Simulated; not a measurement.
# Cu2Ni2V2O8, BLYP: a self-consistent calculation at fixed positions

Program: an electronic-structure code (development build), plane waves with its own PAW datasets. The cell is a known structure type with other elements put in, at an estimated volume. It was generated, and needn't be a real material.

## Input

Lengths are in Å, energies in eV and positions fractional. Keys for the starting density, mixing and convergence are left out.

```yaml
crystal:
  lattice:
    - [2.84822772, 4.33460186, 0.0]
    - [2.84822772, -4.33460186, 0.0]
    - [0.0, 0.0, -6.3097076]
  atoms:
    - { symbol: Cu, position: [0.3223, 0.6777, 0.25], spin: 1.0 }
    - { symbol: Cu, position: [0.6777, 0.3223, 0.75], spin: 1.0 }
    - { symbol: Ni, position: [0.0, 0.0, 0.5], spin: 2.0 }
    - { symbol: Ni, position: [0.0, 0.0, 0.0], spin: 2.0 }
    - { symbol: V, position: [0.64184, 0.35816, 0.25], spin: 2.0 }
    - { symbol: V, position: [0.35816, 0.64184, 0.75], spin: 2.0 }
    - { symbol: O, position: [0.7221, 0.7725, 0.75], spin: 0.0 }
    - { symbol: O, position: [0.2779, 0.2275, 0.25], spin: 0.0 }
    - { symbol: O, position: [0.7725, 0.7221, 0.25], spin: 0.0 }
    - { symbol: O, position: [0.2275, 0.2779, 0.75], spin: 0.0 }
    - { symbol: O, position: [0.2438, 0.7562, 0.5375], spin: 0.0 }
    - { symbol: O, position: [0.7562, 0.2438, 0.0375], spin: 0.0 }
    - { symbol: O, position: [0.7562, 0.2438, 0.4625], spin: 0.0 }
    - { symbol: O, position: [0.2438, 0.7562, 0.9625], spin: 0.0 }
kpoints:
  mp_grid: { grid: [4, 4, 3], shift: [0.5, 0.5, 0.5] }
magnetization:
  spin_polarized: true
scf:
  occupations: { method: methfessel_paxton, width: 0.0228 }
hamiltonian:
  pseudopotentials: { kind: paw }
  xc: blyp
basis:
  ecutwfc: 420
```

## Result

- Free energy: -35359.4463 eV per cell, -2525.6747 eV per atom (its zero depends on the PAW datasets)
- Energy extrapolated to zero smearing: -35359.4463 eV per cell
- Valence electrons: 148
- k-points at the start of the run: 24 (the crystal's symmetry wasn't imposed)
- Spin: collinear
- Total spin moment of the cell: about 0.0 μB

Electrons near each atom are the smooth valence density's integral over a sphere (radii in Å: Cu 1.40, Ni 1.38, V 1.40, O 0.95). The spheres may overlap, only waves up to 11 Å⁻¹ are summed, and the values aren't ionic charges. The spin moments are the program's own, from other spheres that don't overlap.

| Atom | Electrons | Spin moment, μB |
|---|---|---|
| Cu 1 | 18.71 | 0.00 |
| Cu 2 | 18.71 | 0.00 |
| Ni 3 | 17.32 | -1.50 |
| Ni 4 | 17.32 | 1.50 |
| V 5 | 15.03 | 0.00 |
| V 6 | 15.03 | 0.00 |
| O 7 | 5.73 | 0.00 |
| O 8 | 5.73 | 0.00 |
| O 9 | 5.73 | 0.00 |
| O 10 | 5.73 | 0.00 |
| O 11 | 5.78 | -0.04 |
| O 12 | 5.79 | 0.04 |
| O 13 | 5.78 | -0.04 |
| O 14 | 5.79 | 0.04 |

Long-wave Fourier components of the smooth valence density, as its integral over the cell times exp(-iG·r), in electrons:

| h k l | d, Å | Re | Im |
|---|---|---|---|
| 0 1 0 | 4.761 | 4.08 | 0.00 |
| 1 0 0 | 4.761 | 4.08 | 0.00 |
| 1 -1 0 | 4.335 | 5.19 | 0.00 |
| 0 1 1 | 3.800 | 9.08 | 0.00 |
| 0 1 -1 | 3.800 | -9.08 | 0.00 |
| 1 0 1 | 3.800 | -9.08 | 0.00 |
| 1 0 -1 | 3.800 | 9.08 | 0.00 |
| 1 -1 1 | 3.573 | 0.93 | 0.00 |
| 1 -1 -1 | 3.573 | -0.93 | 0.00 |
| 0 0 2 | 3.155 | -21.3 | 0.00 |
| 1 1 0 | 2.848 | 70.3 | 0.00 |
| 0 1 2 | 2.630 | 47.5 | 0.00 |
| 0 1 -2 | 2.630 | 47.5 | 0.00 |
| 1 0 2 | 2.630 | 47.5 | 0.00 |

This state isn't known to be the ground state.
